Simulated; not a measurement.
# Eu2Cl4, PBE +U: a self-consistent calculation at fixed positions

Program: an electronic-structure code (development build), plane waves with its own PAW datasets. The cell is a known structure type with other elements put in, at an estimated volume. It was generated, and needn't be a real material.

## Input

Lengths are in Å, energies in eV and positions fractional. Keys for the starting density, mixing and convergence are left out.

```yaml
crystal:
  lattice:
    - [3.51697812, 3.51697812, 0.0]
    - [-3.51697812, 3.51697812, 0.0]
    - [0.0, 0.0, 7.03395625]
  atoms:
    - { symbol: Eu, position: [0.0, 0.0, 0.0], spin: 7.0 }
    - { symbol: Eu, position: [0.5, 0.5, 0.5], spin: 7.0 }
    - { symbol: Cl, position: [0.5, 0.0, 0.25] }
    - { symbol: Cl, position: [0.0, 0.5, 0.75] }
    - { symbol: Cl, position: [0.5, 0.0, 0.75] }
    - { symbol: Cl, position: [0.0, 0.5, 0.25] }
kpoints:
  mp_grid: { grid: [4, 4, 3], shift: [0.5, 0.5, 0.5] }
magnetization:
  spin_polarized: true
scf:
  occupations: { method: fermi_dirac, width: 0.0144 }
hamiltonian:
  pseudopotentials: { kind: paw }
  xc: pbe
  hubbard:
    projectors: all-electron-ortho-atomic
    sites: [{ species: Eu, l: f, u_eff: 2.76 }]
basis:
  ecutwfc: 420
```

## Result

- Free energy: -21865.1681 eV per cell, -3644.1947 eV per atom (its zero depends on the PAW datasets)
- Energy extrapolated to zero smearing: -21865.1681 eV per cell
- Valence electrons: 62
- k-points at the start of the run: 6
- Spin: collinear
- Total spin moment of the cell: about 14.0 μB

Electrons near each atom are the smooth valence density's integral over a sphere (radii in Å: Eu 1.40, Cl 1.28). The spheres may overlap, only waves up to 11 Å⁻¹ are summed, and the values aren't ionic charges. The spin moments are the program's own, from other spheres that don't overlap.

| Atom | Electrons | Spin moment, μB |
|---|---|---|
| Eu 1 | 14.76 | 6.90 |
| Eu 2 | 14.76 | 6.90 |
| Cl 3 | 6.25 | -0.01 |
| Cl 4 | 6.25 | -0.01 |
| Cl 5 | 6.25 | -0.01 |
| Cl 6 | 6.25 | -0.01 |

Long-wave Fourier components of the smooth valence density, as the integral over the cell of the density times exp(-iG·r), in electrons:

| h k l | d, Å | Re | Im |
|---|---|---|---|
| 0 1 1 | 4.061 | 24.1 | 0.00 |
| 0 1 -1 | 4.061 | 24.1 | 0.00 |
| 1 0 1 | 4.061 | 24.1 | 0.00 |
| 1 0 -1 | 4.061 | 24.1 | 0.00 |
| 0 0 2 | 3.517 | 4.82 | 0.00 |
| 1 1 0 | 3.517 | 4.82 | 0.00 |
| 1 -1 0 | 3.517 | 4.82 | 0.00 |
| 1 1 2 | 2.487 | 26.6 | 0.00 |
| 1 1 -2 | 2.487 | 26.6 | 0.00 |
| 1 -1 2 | 2.487 | 26.6 | 0.00 |
| 1 -1 -2 | 2.487 | 26.6 | 0.00 |
| 0 2 0 | 2.487 | 26.6 | 0.00 |
| 2 0 0 | 2.487 | 26.6 | 0.00 |
| 0 1 3 | 2.121 | 13.4 | 0.00 |

This state isn't known to be the ground state.
